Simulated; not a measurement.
# S6Hg6B2, PBE: a self-consistent calculation at fixed positions

Program: an electronic-structure code (development build), plane waves with its own PAW datasets. The cell is a known structure type with other elements put in, then strained and with its atoms displaced. It was generated, and needn't be a real material.

## Input

Lengths are in Å, energies in eV and positions fractional. Keys for the starting density, mixing and convergence are left out.

```yaml
crystal:
  lattice:
    - [5.138913, -0.034864, 0.049579]
    - [-0.062113, 9.346667, 0.076345]
    - [-0.832766, 0.05819, 6.281397]
  atoms:
    - { symbol: S, position: [0.68736, 0.249474, 0.437134] }
    - { symbol: S, position: [0.320501, 0.750936, 0.550532] }
    - { symbol: Hg, position: [0.720368, 0.555999, 0.332136] }
    - { symbol: Hg, position: [0.273529, 0.049414, 0.677194] }
    - { symbol: Hg, position: [0.269019, 0.440443, 0.669023] }
    - { symbol: Hg, position: [0.737055, 0.951419, 0.33876] }
    - { symbol: B, position: [0.390112, 0.251912, 0.253955] }
    - { symbol: B, position: [0.600253, 0.747557, 0.736889] }
    - { symbol: S, position: [0.243714, 0.079674, 0.168405] }
    - { symbol: S, position: [0.751582, 0.583625, 0.819932] }
    - { symbol: S, position: [0.76693, 0.902903, 0.830285] }
    - { symbol: S, position: [0.243652, 0.407696, 0.162217] }
    - { symbol: Hg, position: [0.833142, 0.25401, 0.978835] }
    - { symbol: Hg, position: [0.178182, 0.751853, 0.023166] }
kpoints:
  mp_grid: { grid: [4, 2, 3], shift: [0.5, 0.5, 0.0] }
magnetization:
  spin_polarized: false
scf:
  occupations: { method: fermi_dirac }
  lower_state_search: "off"
hamiltonian:
  pseudopotentials: { kind: paw }
  xc: pbe
basis:
  ecutwfc: 420
```

## Result

- Free energy: -88603.1367 eV per cell, -6328.7955 eV per atom (its zero depends on the PAW datasets)
- Energy extrapolated to zero smearing: -88603.0095 eV per cell
- Valence electrons: 162
- k-points at the start of the run: 12
- Spin: not polarised

Electrons near each atom are the smooth valence density's integral over a sphere (radii in Å: S 1.32, Hg 1.40, B 1.15). The spheres may overlap, only waves up to 11 Å⁻¹ are summed, and the values aren't ionic charges.

| Atom | Electrons |
|---|---|
| S 1 | 5.38 |
| S 2 | 5.44 |
| Hg 3 | 18.42 |
| Hg 4 | 18.41 |
| Hg 5 | 18.42 |
| Hg 6 | 18.42 |
| B 7 | 3.53 |
| B 8 | 3.64 |
| S 9 | 5.36 |
| S 10 | 5.42 |
| S 11 | 5.45 |
| S 12 | 5.51 |
| Hg 13 | 18.45 |
| Hg 14 | 18.44 |

Long-wave Fourier components of the smooth valence density, as its integral over the cell times exp(-iG·r), in electrons:

| h k l | d, Å | Re | Im |
|---|---|---|---|
| 0 1 0 | 9.345 | 0.38 | -0.23 |
| 0 0 1 | 6.288 | 0.44 | 0.64 |
| 0 1 1 | 5.258 | 7.60 | -0.51 |
| 0 1 -1 | 5.178 | -8.25 | -0.89 |
| 1 0 0 | 5.101 | 0.39 | -0.63 |
| 0 2 0 | 4.673 | 13.1 | 2.20 |
| 1 -1 0 | 4.498 | -2.42 | 0.42 |
| 1 1 0 | 4.456 | 5.01 | -1.90 |
| 1 0 -1 | 4.221 | -14.2 | -2.42 |
| 1 -1 -1 | 3.876 | -23.7 | -0.76 |
| 1 1 -1 | 3.817 | 21.1 | 0.61 |
| 0 2 1 | 3.781 | -43.6 | 1.10 |
| 1 0 1 | 3.745 | 55.0 | -2.15 |
| 0 2 -1 | 3.721 | -39.1 | 0.32 |

This state isn't known to be the ground state.
